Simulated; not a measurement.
# Mg5Br2, PBE: a self-consistent calculation at fixed positions

Program: an electronic-structure code (development build), plane waves with its own PAW datasets. The cell is a crystal's, with a point defect. It was generated, and needn't be a real material.

## Input

Lengths are in Å, energies in eV and positions fractional. Keys for the starting density, mixing and convergence are left out.

```yaml
crystal:
  lattice:
    - [3.416687, 4.980191, -0.008049]
    - [3.381577, -4.956355, 0.024588]
    - [-0.011052, 0.014806, -4.544443]
  atoms:
    - { symbol: Mg, position: [0.697055, 0.886695, 0.25873] }
    - { symbol: Mg, position: [0.126471, 0.307195, 0.24983] }
    - { symbol: Mg, position: [0.873192, 0.684149, 0.744592] }
    - { symbol: Br, position: [0.359669, 0.620214, 0.733076] }
    - { symbol: Br, position: [0.625527, 0.361084, 0.238448] }
    - { symbol: Mg, position: [0.819095, 0.163094, 0.743028] }
    - { symbol: Mg, position: [0.177968, 0.813463, 0.257477] }
kpoints:
  mp_grid: { grid: [3, 3, 4], shift: [0.5, 0.0, 0.0] }
magnetization:
  spin_polarized: false
scf:
  occupations: { method: fermi_dirac }
  lower_state_search: "off"
hamiltonian:
  pseudopotentials: { kind: paw }
  xc: pbe
total_charge: -2
basis:
  ecutwfc: 420
```

## Result

- Free energy: -15169.7168 eV per cell, -2167.1024 eV per atom (its zero depends on the PAW datasets)
- Energy extrapolated to zero smearing: -15169.6598 eV per cell
- Valence electrons: 66
- k-points at the start of the run: 19
- Spin: not polarised

Electrons near each atom are the smooth valence density's integral over a sphere (radii in Å: Mg 1.40, Br 1.40). The spheres may overlap, only waves up to 11 Å⁻¹ are summed, and the values aren't ionic charges.

| Atom | Electrons |
|---|---|
| Mg 1 | 9.21 |
| Mg 2 | 9.11 |
| Mg 3 | 9.13 |
| Br 4 | 6.25 |
| Br 5 | 6.24 |
| Mg 6 | 9.18 |
| Mg 7 | 9.12 |

Long-wave Fourier components of the smooth valence density, as its integral over the cell times exp(-iG·r), in electrons:

| h k l | d, Å | Re | Im |
|---|---|---|---|
| 1 0 0 | 5.629 | 9.92 | 8.12 |
| 0 1 0 | 5.592 | 0.71 | 5.74 |
| 1 -1 0 | 4.968 | -1.17 | 8.51 |
| 0 0 1 | 4.544 | -1.64 | -8.38 |
| 0 1 -1 | 3.540 | 0.53 | 4.45 |
| 1 0 -1 | 3.537 | 11.7 | -2.69 |
| 1 0 1 | 3.535 | -12.2 | 2.50 |
| 0 1 1 | 3.514 | -1.33 | -6.49 |
| 1 1 0 | 3.399 | 1.56 | 5.42 |
| 1 -1 1 | 3.364 | 2.05 | -2.97 |
| 1 -1 -1 | 3.342 | -1.76 | 1.45 |
| 2 -1 0 | 2.986 | -3.23 | 0.98 |
| 1 -2 0 | 2.969 | -17.1 | 5.70 |
| 2 0 0 | 2.815 | -14.6 | -4.30 |

This state isn't known to be the ground state.
